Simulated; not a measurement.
# Pd3Gd3Al3, r2SCAN: a self-consistent calculation at fixed positions

Program: an electronic-structure code (development build), plane waves with its own PAW datasets. The cell is a slab in vacuum. It was generated, and needn't be a real material.

## Input

Lengths are in Å, energies in eV and positions fractional. Keys for the starting density, mixing and convergence are left out.

```yaml
crystal:
  lattice:
    - [7.775213, 0.0, 0.0]
    - [-4.035014, -7.932514, 0.0]
    - [0.0, 0.0, 15.435676]
  atoms:
    - { symbol: Pd, position: [0.225935, 0.410873, 0.207789] }
    - { symbol: Pd, position: [0.594015, 0.168392, 0.135428] }
    - { symbol: Gd, position: [0.330968, 0.800466, 0.175006] }
    - { symbol: Gd, position: [0.54189, 0.479711, 0.080838] }
    - { symbol: Gd, position: [0.97964, 0.356525, 0.046995] }
    - { symbol: Pd, position: [0.901347, 0.794833, 0.1693] }
    - { symbol: Al, position: [0.736562, 0.928445, 0.066077] }
    - { symbol: Al, position: [0.184463, 0.102184, 0.121925] }
    - { symbol: Al, position: [0.998977, 0.745708, 0.009734] }
kpoints:
  mp_grid: { grid: [3, 3, 1], shift: [0.0, 0.5, 0.0] }
magnetization:
  spin_polarized: false
scf:
  occupations: { method: gaussian, width: 0.0357 }
  lower_state_search: standard
hamiltonian:
  pseudopotentials: { kind: paw }
  xc: r2scan
basis:
  ecutwfc: 500
```

## Result

- Free energy: -50588.8244 eV per cell, -5620.9805 eV per atom (its zero depends on the PAW datasets)
- Energy extrapolated to zero smearing: -50588.8190 eV per cell
- Valence electrons: 117
- k-points at the start of the run: 5
- Spin: not polarised

Electrons near each atom are the smooth valence density's integral over a sphere (radii in Å: Pd 1.40, Gd 1.40, Al 1.40). The spheres may overlap, only waves up to 11 Å⁻¹ are summed, and the values aren't ionic charges.

| Atom | Electrons |
|---|---|
| Pd 1 | 17.14 |
| Pd 2 | 17.15 |
| Gd 3 | 15.75 |
| Gd 4 | 15.76 |
| Gd 5 | 15.77 |
| Pd 6 | 17.20 |
| Al 7 | 1.74 |
| Al 8 | 1.72 |
| Al 9 | 1.70 |

Long-wave Fourier components of the smooth valence density, as the integral over the cell of the density times exp(-iG·r), in electrons:

| h k l | d, Å | Re | Im |
|---|---|---|---|
| 0 0 1 | 15.436 | 72.3 | -78.4 |
| 0 1 0 | 7.933 | -18.4 | -4.88 |
| 0 0 2 | 7.718 | -9.10 | -80.0 |
| 0 1 1 | 7.055 | -11.0 | -0.95 |
| 0 1 -1 | 7.055 | -16.4 | -16.3 |
| 1 -1 0 | 7.033 | -4.71 | 4.20 |
| 1 0 0 | 6.930 | -2.14 | -4.92 |
| 1 -1 1 | 6.400 | -1.85 | 1.29 |
| 1 -1 -1 | 6.400 | -7.82 | -2.04 |
| 1 0 1 | 6.322 | -11.5 | 11.1 |
| 1 0 -1 | 6.322 | 9.16 | 1.10 |
| 0 1 2 | 5.532 | -10.6 | -8.64 |
| 0 1 -2 | 5.532 | -6.40 | -22.0 |
| 1 -1 2 | 5.198 | -7.27 | 1.19 |

This state isn't known to be the ground state. Spin polarisation was switched off, and a magnetic state may lie much lower.
